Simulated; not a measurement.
# Ni3Mn9N3, r2SCAN: a self-consistent calculation at fixed positions

Program: an electronic-structure code (development build), plane waves with its own PAW datasets. The cell is a slab in vacuum. It was generated, and needn't be a real material.

## Input

Lengths are in Å, energies in eV and positions fractional. Keys for the starting density, mixing and convergence are left out.

```yaml
crystal:
  lattice:
    - [3.856935, 0.0, 0.0]
    - [0.065412, 3.809394, 0.0]
    - [0.0, 0.0, 21.178382]
  atoms:
    - { symbol: Ni, position: [0.991069, 0.99674, 0.136639] }
    - { symbol: Ni, position: [0.980472, 0.997721, 0.318576] }
    - { symbol: Ni, position: [0.958067, 0.986427, 0.501655] }
    - { symbol: Mn, position: [0.506538, 0.011501, 0.045803] }
    - { symbol: Mn, position: [0.48827, 0.991882, 0.228257] }
    - { symbol: Mn, position: [0.466884, 0.989858, 0.409542] }
    - { symbol: Mn, position: [0.496587, 0.497155, 0.135542] }
    - { symbol: Mn, position: [0.471649, 0.495043, 0.319213] }
    - { symbol: Mn, position: [0.450153, 0.487707, 0.499488] }
    - { symbol: Mn, position: [0.998016, 0.496266, 0.045552] }
    - { symbol: Mn, position: [0.97529, 0.498263, 0.227751] }
    - { symbol: Mn, position: [0.965919, 0.481139, 0.41052] }
    - { symbol: "N", position: [0.495058, 0.504165, 0.046007] }
    - { symbol: "N", position: [0.48871, 0.491191, 0.227159] }
    - { symbol: "N", position: [0.464222, 0.492047, 0.409212] }
kpoints:
  mp_grid: { grid: [5, 5, 1], shift: [0.0, 0.0, 0.0] }
magnetization:
  spin_polarized: false
scf:
  occupations: { method: fermi_dirac }
  lower_state_search: "off"
hamiltonian:
  pseudopotentials: { kind: paw }
  xc: r2scan
basis:
  ecutwfc: 500
```

## Result

- Free energy: -53816.0355 eV per cell, -3587.7357 eV per atom (its zero depends on the PAW datasets)
- Energy extrapolated to zero smearing: -53815.5587 eV per cell
- Valence electrons: 204
- k-points at the start of the run: 13
- Spin: not polarised

Electrons near each atom are the smooth valence density's integral over a sphere (radii in Å: Ni 1.38, Mn 1.40, N 1.02). The spheres may overlap, only waves up to 11 Å⁻¹ are summed, and the values aren't ionic charges.

| Atom | Electrons |
|---|---|
| Ni 1 | 17.55 |
| Ni 2 | 17.58 |
| Ni 3 | 17.33 |
| Mn 4 | 14.92 |
| Mn 5 | 15.10 |
| Mn 6 | 15.10 |
| Mn 7 | 15.06 |
| Mn 8 | 15.04 |
| Mn 9 | 14.47 |
| Mn 10 | 14.84 |
| Mn 11 | 15.05 |
| Mn 12 | 15.04 |
| N 13 | 5.15 |
| N 14 | 5.26 |
| N 15 | 5.29 |

Long-wave Fourier components of the smooth valence density, as the integral over the cell of the density times exp(-iG·r), in electrons:

| h k l | d, Å | Re | Im |
|---|---|---|---|
| 0 0 1 | 21.178 | -16.2 | -117 |
| 0 0 2 | 10.589 | 17.0 | -4.63 |
| 0 0 3 | 7.059 | -15.0 | -35.2 |
| 0 0 4 | 5.295 | 15.4 | -9.63 |
| 0 0 5 | 4.236 | -13.3 | -17.9 |
| 1 0 0 | 3.856 | -1.63 | 1.07 |
| 0 1 0 | 3.809 | -1.62 | -1.29 |
| 1 0 1 | 3.794 | -3.16 | 3.18 |
| 1 0 -1 | 3.794 | -4.29 | -0.30 |
| 0 1 1 | 3.749 | -4.17 | 1.00 |
| 0 1 -1 | 3.749 | -3.07 | -2.00 |
| 1 0 2 | 3.624 | 1.74 | -1.59 |
| 1 0 -2 | 3.624 | -2.38 | 1.26 |
| 0 1 2 | 3.584 | -0.31 | -2.33 |

This state isn't known to be the ground state. Spin polarisation was switched off, and a magnetic state may lie much lower.
